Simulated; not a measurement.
# Lu2I2O2, a composed functional: a self-consistent calculation at fixed positions

Program: an electronic-structure code (development build), plane waves with its own PAW datasets. The cell is a known structure type with other elements put in, at an estimated volume, with no exact symmetry. It was generated, and needn't be a real material.

## Input

Lengths are in Å, energies in eV and positions fractional. Keys for the starting density, mixing and convergence are left out.

```yaml
crystal:
  lattice:
    - [3.71247185, -0.03006805, -0.10392902]
    - [-0.03006805, 3.79031069, 0.09836261]
    - [-0.24750767, 0.23424977, 9.14592788]
  atoms:
    - { symbol: Lu, position: [0.719252, 0.732359, 0.383451] }
    - { symbol: Lu, position: [0.255001, 0.254768, 0.60954] }
    - { symbol: I, position: [0.249106, 0.269031, 0.172748] }
    - { symbol: I, position: [0.759695, 0.680411, 0.818826] }
    - { symbol: O, position: [0.785126, 0.2373, 0.488224] }
    - { symbol: O, position: [0.222023, 0.743242, 0.481526] }
kpoints:
  mp_grid: { grid: [5, 5, 2], shift: [0.0, 0.0, 0.5] }
magnetization:
  spin_polarized: false
scf:
  occupations: { method: methfessel_paxton, width: 0.0303 }
  lower_state_search: "off"
hamiltonian:
  pseudopotentials: { kind: paw }
  xc: { exchange: r2scan, correlation: pbe }
basis:
  ecutwfc: 500
```

## Result

- Free energy: -45687.2268 eV per cell, -7614.5378 eV per atom (its zero depends on the PAW datasets)
- Energy extrapolated to zero smearing: -45687.2268 eV per cell
- Valence electrons: 96
- k-points at the start of the run: 25
- Spin: not polarised

Electrons near each atom are the smooth valence density's integral over a sphere (radii in Å: Lu 1.40, I 1.40, O 0.95). The spheres may overlap, only waves up to 11 Å⁻¹ are summed, and the values aren't ionic charges.

| Atom | Electrons |
|---|---|
| Lu 1 | 23.33 |
| Lu 2 | 23.12 |
| I 3 | 15.20 |
| I 4 | 15.18 |
| O 5 | 5.92 |
| O 6 | 5.92 |

Long-wave Fourier components of the smooth valence density, as its integral over the cell times exp(-iG·r), in electrons:

| h k l | d, Å | Re | Im |
|---|---|---|---|
| 0 0 1 | 9.127 | -33.4 | -1.59 |
| 0 0 2 | 4.563 | 0.70 | 1.46 |
| 0 1 0 | 3.786 | -9.10 | -1.15 |
| 1 0 0 | 3.708 | -1.51 | -0.41 |
| 0 1 1 | 3.562 | 3.93 | -2.61 |
| 1 0 -1 | 3.502 | -1.76 | -2.20 |
| 0 1 -1 | 3.436 | -5.75 | 1.80 |
| 1 0 1 | 3.372 | 4.81 | 2.60 |
| 0 0 3 | 3.042 | -10.5 | -3.03 |
| 0 1 2 | 2.990 | -46.1 | -5.46 |
| 1 0 -2 | 2.958 | 49.8 | -0.33 |
| 0 1 -2 | 2.844 | 51.0 | 1.71 |
| 1 0 2 | 2.804 | -46.1 | -4.16 |
| 1 -1 0 | 2.668 | 40.6 | -1.20 |

This state isn't known to be the ground state.
